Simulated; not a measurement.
# F4S4Hg6, PBE: a self-consistent calculation at fixed positions

Program: an electronic-structure code (development build), plane waves with its own PAW datasets. The cell is strained, with displaced atoms. It was generated, and needn't be a real material.

## Input

Lengths are in Å, energies in eV and positions fractional. Keys for the starting density, mixing and convergence are left out.

```yaml
crystal:
  lattice:
    - [-4.089655, 4.049987, 4.121588]
    - [4.190486, -3.962794, 4.135226]
    - [4.17713, 4.050269, -4.034395]
  atoms:
    - { symbol: F, position: [0.073355, 0.059081, 0.056757] }
    - { symbol: F, position: [0.516343, 0.003424, 0.438375] }
    - { symbol: F, position: [0.420391, 0.499466, 0.003489] }
    - { symbol: F, position: [0.023665, 0.437464, 0.518218] }
    - { symbol: S, position: [0.570031, 0.573008, 0.582201] }
    - { symbol: S, position: [0.481328, 0.987228, 0.916261] }
    - { symbol: S, position: [0.914642, 0.488994, 0.992408] }
    - { symbol: S, position: [0.99811, 0.932167, 0.504487] }
    - { symbol: Hg, position: [0.239491, 0.577982, 0.318185] }
    - { symbol: Hg, position: [0.748653, 0.918952, 0.17312] }
    - { symbol: Hg, position: [0.329069, 0.236685, 0.573305] }
    - { symbol: Hg, position: [0.168568, 0.751087, 0.907155] }
    - { symbol: Hg, position: [0.583528, 0.31798, 0.243112] }
    - { symbol: Hg, position: [0.896686, 0.166, 0.706463] }
kpoints:
  mp_grid: { grid: [3, 3, 3], shift: [0.0, 0.0, 0.5] }
magnetization:
  spin_polarized: false
scf:
  occupations: { method: fermi_dirac }
  lower_state_search: "off"
hamiltonian:
  pseudopotentials: { kind: paw }
  xc: pbe
basis:
  ecutwfc: 420
```

## Result

- Free energy: -89721.3563 eV per cell, -6408.6683 eV per atom (its zero depends on the PAW datasets)
- Energy extrapolated to zero smearing: -89721.3563 eV per cell
- Valence electrons: 172
- k-points at the start of the run: 14
- Spin: not polarised

Electrons near each atom are the smooth valence density's integral over a sphere (radii in Å: F 0.96, S 1.32, Hg 1.40). The spheres may overlap, only waves up to 11 Å⁻¹ are summed, and the values aren't ionic charges.

| Atom | Electrons |
|---|---|
| F 1 | 6.61 |
| F 2 | 6.64 |
| F 3 | 6.61 |
| F 4 | 6.62 |
| S 5 | 5.27 |
| S 6 | 5.45 |
| S 7 | 5.34 |
| S 8 | 5.48 |
| Hg 9 | 18.55 |
| Hg 10 | 18.57 |
| Hg 11 | 18.55 |
| Hg 12 | 18.59 |
| Hg 13 | 18.46 |
| Hg 14 | 18.60 |

Long-wave Fourier components of the smooth valence density, as its integral over the cell times exp(-iG·r), in electrons:

| h k l | d, Å | Re | Im |
|---|---|---|---|
| 0 1 0 | 5.947 | 3.03 | -15.2 |
| 0 0 1 | 5.880 | -3.95 | -13.6 |
| 1 0 0 | 5.842 | -0.03 | -13.7 |
| 1 0 -1 | 5.806 | -3.81 | -17.2 |
| 1 -1 0 | 5.758 | -4.81 | 14.2 |
| 0 1 -1 | 5.721 | -2.42 | 18.6 |
| 1 -1 -1 | 4.182 | -8.30 | -2.62 |
| 1 1 -1 | 4.127 | -9.43 | -1.94 |
| 1 -1 1 | 4.049 | -4.67 | -5.96 |
| 0 1 1 | 3.453 | 13.9 | 33.6 |
| 1 1 0 | 3.430 | 18.9 | 33.6 |
| 1 0 1 | 3.394 | 15.6 | 26.8 |
| 1 -2 0 | 3.379 | 22.4 | 24.9 |
| 1 0 -2 | 3.373 | -22.7 | -26.4 |

This state isn't known to be the ground state.
